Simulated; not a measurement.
# InErPd2, PBE: a self-consistent calculation at fixed positions

Program: an electronic-structure code (development build), plane waves with its own PAW datasets. The cell is a known structure type with other elements put in, then strained and with its atoms displaced. It was generated, and needn't be a real material.

## Input

Lengths are in Å, energies in eV and positions fractional. Keys for the starting density, mixing and convergence are left out.

```yaml
crystal:
  lattice:
    - [-0.001677, 3.212651, 3.276578]
    - [3.287378, -0.0114, 3.286301]
    - [3.259388, 3.194385, 0.01659]
  atoms:
    - { symbol: In, position: [0.507617, 0.467328, 0.511117] }
    - { symbol: Er, position: [0.033645, 0.013008, 0.991984] }
    - { symbol: Pd, position: [0.24904, 0.26257, 0.228567] }
    - { symbol: Pd, position: [0.74402, 0.728134, 0.773024] }
kpoints:
  mp_grid: { grid: [5, 5, 5], shift: [0.0, 0.5, 0.5] }
magnetization:
  spin_polarized: false
scf:
  occupations: { method: fermi_dirac }
  lower_state_search: "off"
hamiltonian:
  pseudopotentials: { kind: paw }
  xc: pbe
basis:
  ecutwfc: 420
```

## Result

- Free energy: -31631.7256 eV per cell, -7907.9314 eV per atom (its zero depends on the PAW datasets)
- Energy extrapolated to zero smearing: -31631.4288 eV per cell
- Valence electrons: 71
- k-points at the start of the run: 63
- Spin: not polarised

Electrons near each atom are the smooth valence density's integral over a sphere (radii in Å: In 1.40, Er 1.40, Pd 1.40). The spheres may overlap, only waves up to 11 Å⁻¹ are summed, and the values aren't ionic charges.

| Atom | Electrons |
|---|---|
| In 1 | 11.72 |
| Er 2 | 20.31 |
| Pd 3 | 17.48 |
| Pd 4 | 17.47 |

Long-wave Fourier components of the smooth valence density, as its integral over the cell times exp(-iG·r), in electrons:

| h k l | d, Å | Re | Im |
|---|---|---|---|
| 0 1 0 | 3.774 | 4.76 | -3.28 |
| 1 0 0 | 3.759 | 6.77 | -3.05 |
| 1 1 1 | 3.756 | 6.68 | -4.79 |
| 0 0 1 | 3.731 | 11.3 | 1.44 |
| 0 1 1 | 3.274 | -1.47 | 0.02 |
| 1 1 0 | 3.273 | -1.95 | -4.43 |
| 1 0 1 | 3.209 | -1.43 | -3.80 |
| 1 2 1 | 2.324 | 34.8 | -0.78 |
| 1 0 -1 | 2.305 | 34.8 | -2.47 |
| 1 -1 0 | 2.302 | 35.1 | -3.08 |
| 2 1 1 | 2.294 | 34.0 | -3.73 |
| 0 1 -1 | 2.289 | 34.3 | 0.57 |
| 1 1 2 | 2.281 | 34.6 | -1.42 |
| 0 2 1 | 1.980 | 6.74 | -2.64 |

This state isn't known to be the ground state.
